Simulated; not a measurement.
# Y2O2As2, r2SCAN: a self-consistent calculation at fixed positions

Program: an electronic-structure code (development build), plane waves with its own PAW datasets. The cell is a known structure type with other elements put in, at an estimated volume. It was generated, and needn't be a real material.

## Input

Lengths are in Å, energies in eV and positions fractional. Keys for the starting density, mixing and convergence are left out.

```yaml
crystal:
  lattice:
    - [3.807665, 0.0, 0.0]
    - [0.0, 3.807665, 0.0]
    - [0.0, 0.0, 6.435862]
  atoms:
    - { symbol: "Y", position: [0.0, 0.5, 0.18] }
    - { symbol: "Y", position: [0.5, 0.0, 0.82] }
    - { symbol: O, position: [0.0, 0.0, 0.0] }
    - { symbol: O, position: [0.5, 0.5, 0.0] }
    - { symbol: As, position: [0.0, 0.5, 0.64] }
    - { symbol: As, position: [0.5, 0.0, 0.36] }
kpoints:
  mp_grid: { grid: [5, 5, 3], shift: [0.0, 0.0, 0.5] }
magnetization:
  spin_polarized: false
scf:
  occupations: { method: gaussian, width: 0.0114 }
  lower_state_search: "off"
hamiltonian:
  pseudopotentials: { kind: paw }
  xc: r2scan
basis:
  ecutwfc: 500
```

## Result

- Free energy: -18592.3412 eV per cell, -3098.7235 eV per atom (its zero depends on the PAW datasets)
- Energy extrapolated to zero smearing: -18592.3405 eV per cell
- Valence electrons: 64
- k-points at the start of the run: 12
- Spin: not polarised

Electrons near each atom are the smooth valence density's integral over a sphere (radii in Å: Y 1.40, O 0.95, As 1.40). The spheres may overlap, only waves up to 11 Å⁻¹ are summed, and the values aren't ionic charges.

| Atom | Electrons |
|---|---|
| Y 1 | 9.15 |
| Y 2 | 9.15 |
| O 3 | 5.79 |
| O 4 | 5.79 |
| As 5 | 14.00 |
| As 6 | 14.00 |

Long-wave Fourier components of the smooth valence density, as its integral over the cell times exp(-iG·r), in electrons:

| h k l | d, Å | Re | Im |
|---|---|---|---|
| 0 0 1 | 6.436 | 1.77 | 0.00 |
| 0 1 1 | 3.277 | 0.00 | -5.86 |
| 0 1 -1 | 3.277 | 0.00 | 5.86 |
| 1 0 1 | 3.277 | 0.00 | 5.86 |
| 1 0 -1 | 3.277 | 0.00 | -5.86 |
| 0 0 2 | 3.218 | -1.60 | 0.00 |
| 1 1 0 | 2.692 | -19.3 | 0.00 |
| 1 -1 0 | 2.692 | -19.3 | 0.00 |
| 1 1 1 | 2.484 | 15.4 | 0.00 |
| 1 1 -1 | 2.484 | 15.4 | 0.00 |
| 1 -1 1 | 2.484 | 15.4 | 0.00 |
| 1 -1 -1 | 2.484 | 15.4 | 0.00 |
| 0 1 2 | 2.458 | 0.00 | 23.3 |
| 0 1 -2 | 2.458 | 0.00 | -23.3 |

This state isn't known to be the ground state.
